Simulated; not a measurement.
# LuSbZn, PBE: a self-consistent calculation at fixed positions

Program: an electronic-structure code (development build), plane waves with its own PAW datasets. The cell is a known structure type with other elements put in, then strained and with its atoms displaced. It was generated, and needn't be a real material.

## Input

Lengths are in Å, energies in eV and positions fractional. Keys for the starting density, mixing and convergence are left out.

```yaml
crystal:
  lattice:
    - [-0.013189, 3.112817, 3.192614]
    - [3.18173, 0.003047, 3.176379]
    - [3.211305, 3.126156, -0.026528]
  atoms:
    - { symbol: Lu, position: [0.481128, 0.452346, 0.518618] }
    - { symbol: Sb, position: [0.96824, 0.966531, 0.049879] }
    - { symbol: Zn, position: [0.15264, 0.228409, 0.301825] }
kpoints:
  mp_grid: { grid: [5, 5, 5], shift: [0.0, 0.0, 0.0] }
magnetization:
  spin_polarized: false
scf:
  occupations: { method: fermi_dirac }
  lower_state_search: "off"
hamiltonian:
  pseudopotentials: { kind: paw }
  xc: pbe
basis:
  ecutwfc: 420
```

## Result

- Free energy: -24535.9246 eV per cell, -8178.6415 eV per atom (its zero depends on the PAW datasets)
- Energy extrapolated to zero smearing: -24535.8947 eV per cell
- Valence electrons: 52
- k-points at the start of the run: 63
- Spin: not polarised

Electrons near each atom are the smooth valence density's integral over a sphere (radii in Å: Lu 1.40, Sb 1.40, Zn 1.40). The spheres may overlap, only waves up to 11 Å⁻¹ are summed, and the values aren't ionic charges.

| Atom | Electrons |
|---|---|
| Lu 1 | 23.03 |
| Sb 2 | 13.30 |
| Zn 3 | 11.72 |

Long-wave Fourier components of the smooth valence density, as its integral over the cell times exp(-iG·r), in electrons:

| h k l | d, Å | Re | Im |
|---|---|---|---|
| 0 0 1 | 3.689 | -12.1 | -9.81 |
| 1 0 0 | 3.668 | -3.43 | -7.78 |
| 1 1 1 | 3.649 | -11.7 | 3.79 |
| 0 1 0 | 3.644 | -6.85 | -12.7 |
| 0 1 1 | 3.203 | 18.2 | 3.95 |
| 1 1 0 | 3.197 | 18.4 | 4.97 |
| 1 0 1 | 3.118 | 18.3 | -3.45 |
| 1 0 -1 | 2.278 | 23.8 | 12.3 |
| 1 2 1 | 2.248 | 23.9 | 13.6 |
| 1 1 2 | 2.240 | 27.2 | 1.79 |
| 0 1 -1 | 2.236 | 24.7 | 12.1 |
| 2 1 1 | 2.229 | 22.5 | 13.5 |
| 1 -1 0 | 2.228 | 26.3 | 0.61 |
| 0 1 2 | 1.937 | -3.97 | 2.26 |

This state isn't known to be the ground state.
